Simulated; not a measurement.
# In10Ti4, PBE: a self-consistent calculation at fixed positions

Program: an electronic-structure code (development build), plane waves with its own PAW datasets. The cell matches entry 7222709 of the Crystallography Open Database, at 1.003 times its volume per atom.

## Input

Lengths are in Å, energies in eV and positions fractional. Keys for the starting density, mixing and convergence are left out.

```yaml
crystal:
  lattice:
    - [10.013945, 0.0, 0.0]
    - [0.0, 10.013945, 0.0]
    - [0.0, 0.0, 3.00083]
  atoms:
    - { symbol: In, position: [0.0, 0.5, 0.0] }
    - { symbol: In, position: [0.5, 0.0, 0.0] }
    - { symbol: Ti, position: [0.17917, 0.67917, 0.5] }
    - { symbol: Ti, position: [0.32083, 0.17917, 0.5] }
    - { symbol: Ti, position: [0.82083, 0.32083, 0.5] }
    - { symbol: Ti, position: [0.67917, 0.82083, 0.5] }
    - { symbol: In, position: [0.06336, 0.20674, 0.0] }
    - { symbol: In, position: [0.79326, 0.06336, 0.0] }
    - { symbol: In, position: [0.93664, 0.79326, 0.0] }
    - { symbol: In, position: [0.20674, 0.93664, 0.0] }
    - { symbol: In, position: [0.56336, 0.29326, 0.0] }
    - { symbol: In, position: [0.29326, 0.43664, 0.0] }
    - { symbol: In, position: [0.43664, 0.70674, 0.0] }
    - { symbol: In, position: [0.70674, 0.56336, 0.0] }
kpoints:
  mp_grid: { grid: [2, 2, 6], shift: [0.5, 0.5, 0.5] }
magnetization:
  spin_polarized: false
scf:
  occupations: { method: fermi_dirac }
  lower_state_search: "off"
hamiltonian:
  pseudopotentials: { kind: paw }
  xc: pbe
basis:
  ecutwfc: 420
```

## Result

- Free energy: -65979.2429 eV per cell, -4712.8031 eV per atom (its zero depends on the PAW datasets)
- Energy extrapolated to zero smearing: -65979.1068 eV per cell
- Valence electrons: 178
- k-points at the start of the run: 3
- Spin: not polarised

Electrons near each atom are the smooth valence density's integral over a sphere (radii in Å: In 1.40, Ti 1.40). The spheres may overlap, only waves up to 11 Å⁻¹ are summed, and the values aren't ionic charges.

| Atom | Electrons |
|---|---|
| In 1 | 11.63 |
| In 2 | 11.63 |
| Ti 3 | 10.77 |
| Ti 4 | 10.77 |
| Ti 5 | 10.77 |
| Ti 6 | 10.77 |
| In 7 | 11.55 |
| In 8 | 11.55 |
| In 9 | 11.55 |
| In 10 | 11.55 |
| In 11 | 11.55 |
| In 12 | 11.55 |
| In 13 | 11.55 |
| In 14 | 11.55 |

Long-wave Fourier components of the smooth valence density, as its integral over the cell times exp(-iG·r), in electrons:

| h k l | d, Å | Re | Im |
|---|---|---|---|
| 1 1 0 | 7.081 | -8.27 | 0.00 |
| 1 -1 0 | 7.081 | -8.27 | 0.00 |
| 0 2 0 | 5.007 | -10.4 | 0.00 |
| 2 0 0 | 5.007 | -10.4 | 0.00 |
| 1 2 0 | 4.478 | -6.94 | 0.00 |
| 1 -2 0 | 4.478 | 6.94 | 0.00 |
| 2 1 0 | 4.478 | 6.94 | 0.00 |
| 2 -1 0 | 4.478 | -6.94 | 0.00 |
| 2 2 0 | 3.541 | -11.0 | 0.00 |
| 2 -2 0 | 3.541 | -11.0 | 0.00 |
| 1 3 0 | 3.167 | -21.2 | 0.00 |
| 1 -3 0 | 3.167 | -21.2 | 0.00 |
| 3 1 0 | 3.167 | -21.2 | 0.00 |
| 3 -1 0 | 3.167 | -21.2 | 0.00 |

This state isn't known to be the ground state.
